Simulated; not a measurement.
# NiP, PBE: a self-consistent calculation at fixed positions

Program: an electronic-structure code (development build), plane waves with its own PAW datasets. The cell is a known structure type with other elements put in, at an estimated volume. It was generated, and needn't be a real material.

## Input

Lengths are in Å, energies in eV and positions fractional. Keys for the starting density, mixing and convergence are left out.

```yaml
crystal:
  lattice:
    - [0.0, 2.42586, 2.42586]
    - [2.42586, 0.0, 2.42586]
    - [2.42586, 2.42586, 0.0]
  atoms:
    - { symbol: Ni, position: [0.5, 0.5, 0.5] }
    - { symbol: P, position: [0.0, 0.0, 0.0] }
kpoints:
  mp_grid: { grid: [6, 6, 6], shift: [0.0, 0.0, 0.0] }
magnetization:
  spin_polarized: false
scf:
  occupations: { method: fermi_dirac }
  lower_state_search: "off"
hamiltonian:
  pseudopotentials: { kind: paw }
  xc: pbe
basis:
  ecutwfc: 420
```

## Result

- Free energy: -6595.5541 eV per cell, -3297.7770 eV per atom (its zero depends on the PAW datasets)
- Energy extrapolated to zero smearing: -6595.5241 eV per cell
- Valence electrons: 23
- k-points at the start of the run: 16
- Spin: not polarised

Electrons near each atom are the smooth valence density's integral over a sphere (radii in Å: Ni 1.38, P 1.39). The spheres may overlap, only waves up to 11 Å⁻¹ are summed, and the values aren't ionic charges.

| Atom | Electrons |
|---|---|
| Ni 1 | 17.73 |
| P 2 | 4.60 |

Long-wave Fourier components of the smooth valence density, as the integral over the cell of the density times exp(-iG·r), in electrons:

| h k l | d, Å | Re | Im |
|---|---|---|---|
| 0 1 0 | 2.801 | -11.7 | 0.00 |
| 1 0 0 | 2.801 | -11.7 | 0.00 |
| 0 0 1 | 2.801 | -11.7 | 0.00 |
| 1 1 1 | 2.801 | -11.7 | 0.00 |
| 0 1 1 | 2.426 | 12.9 | 0.00 |
| 1 0 1 | 2.426 | 12.9 | 0.00 |
| 1 1 0 | 2.426 | 12.9 | 0.00 |
| 1 -1 0 | 1.715 | 9.07 | 0.00 |
| 0 1 -1 | 1.715 | 9.07 | 0.00 |
| 1 0 -1 | 1.715 | 9.07 | 0.00 |
| 1 2 1 | 1.715 | 9.07 | 0.00 |
| 2 1 1 | 1.715 | 9.07 | 0.00 |
| 1 1 2 | 1.715 | 9.07 | 0.00 |
| 0 2 1 | 1.463 | -7.77 | 0.00 |

This state isn't known to be the ground state. Spin polarisation was switched off, and a magnetic state may lie much lower.
